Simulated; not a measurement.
# Si4Re4La2, LDA: a self-consistent calculation at fixed positions

Program: an electronic-structure code (development build), plane waves with its own PAW datasets. The cell is a slab in vacuum. It was generated, and needn't be a real material.

## Input

Lengths are in Å, energies in eV and positions fractional. Keys for the starting density, mixing and convergence are left out.

```yaml
crystal:
  lattice:
    - [12.470653, 0.0, 0.0]
    - [-0.684414, -4.075554, 0.0]
    - [0.0, 0.0, 13.82368]
  atoms:
    - { symbol: Si, position: [0.151475, 0.840488, 0.192058] }
    - { symbol: Si, position: [0.552762, 0.999867, 0.226525] }
    - { symbol: Re, position: [0.451037, 0.454404, 0.175954] }
    - { symbol: Re, position: [0.264135, 0.354749, 0.246032] }
    - { symbol: Re, position: [0.551102, 0.046801, 0.055191] }
    - { symbol: Re, position: [0.347954, 0.9769, 0.119366] }
    - { symbol: La, position: [0.147318, 0.396151, 0.036816] }
    - { symbol: La, position: [0.721202, 0.632873, 0.150251] }
    - { symbol: Si, position: [0.00867, 0.747743, 0.098064] }
    - { symbol: Si, position: [0.897678, 0.251279, 0.037981] }
kpoints:
  mp_grid: { grid: [2, 5, 1], shift: [0.0, 0.5, 0.0] }
magnetization:
  spin_polarized: false
scf:
  occupations: { method: fermi_dirac }
  lower_state_search: "off"
hamiltonian:
  pseudopotentials: { kind: paw }
  xc: lda
basis:
  ecutwfc: 420
```

## Result

- Free energy: -57004.3830 eV per cell, -5700.4383 eV per atom (its zero depends on the PAW datasets)
- Energy extrapolated to zero smearing: -57004.1688 eV per cell
- Valence electrons: 98
- k-points at the start of the run: 6
- Spin: not polarised

Electrons near each atom are the smooth valence density's integral over a sphere (radii in Å: Si 1.40, Re 1.40, La 1.40). The spheres may overlap, only waves up to 11 Å⁻¹ are summed, and the values aren't ionic charges.

| Atom | Electrons |
|---|---|
| Si 1 | 3.66 |
| Si 2 | 3.54 |
| Re 3 | 13.95 |
| Re 4 | 13.55 |
| Re 5 | 13.52 |
| Re 6 | 13.79 |
| La 7 | 8.38 |
| La 8 | 8.19 |
| Si 9 | 3.57 |
| Si 10 | 3.03 |

Long-wave Fourier components of the smooth valence density, as its integral over the cell times exp(-iG·r), in electrons:

| h k l | d, Å | Re | Im |
|---|---|---|---|
| 0 0 1 | 13.824 | 56.0 | -63.6 |
| 1 0 0 | 12.298 | -27.4 | -23.8 |
| 1 0 1 | 9.188 | -33.3 | 14.6 |
| 1 0 -1 | 9.188 | 5.52 | -29.2 |
| 0 0 2 | 6.912 | -6.35 | -53.1 |
| 2 0 0 | 6.149 | -0.68 | 1.12 |
| 1 0 2 | 6.026 | 0.32 | 31.2 |
| 1 0 -2 | 6.026 | 15.6 | -8.47 |
| 2 0 1 | 5.618 | 13.3 | 2.85 |
| 2 0 -1 | 5.618 | 1.11 | -8.66 |
| 0 0 3 | 4.608 | -17.1 | -12.9 |
| 2 0 2 | 4.594 | 17.8 | -14.9 |
| 2 0 -2 | 4.594 | 7.78 | -6.10 |
| 1 0 3 | 4.315 | 20.9 | 8.36 |

This state isn't known to be the ground state.
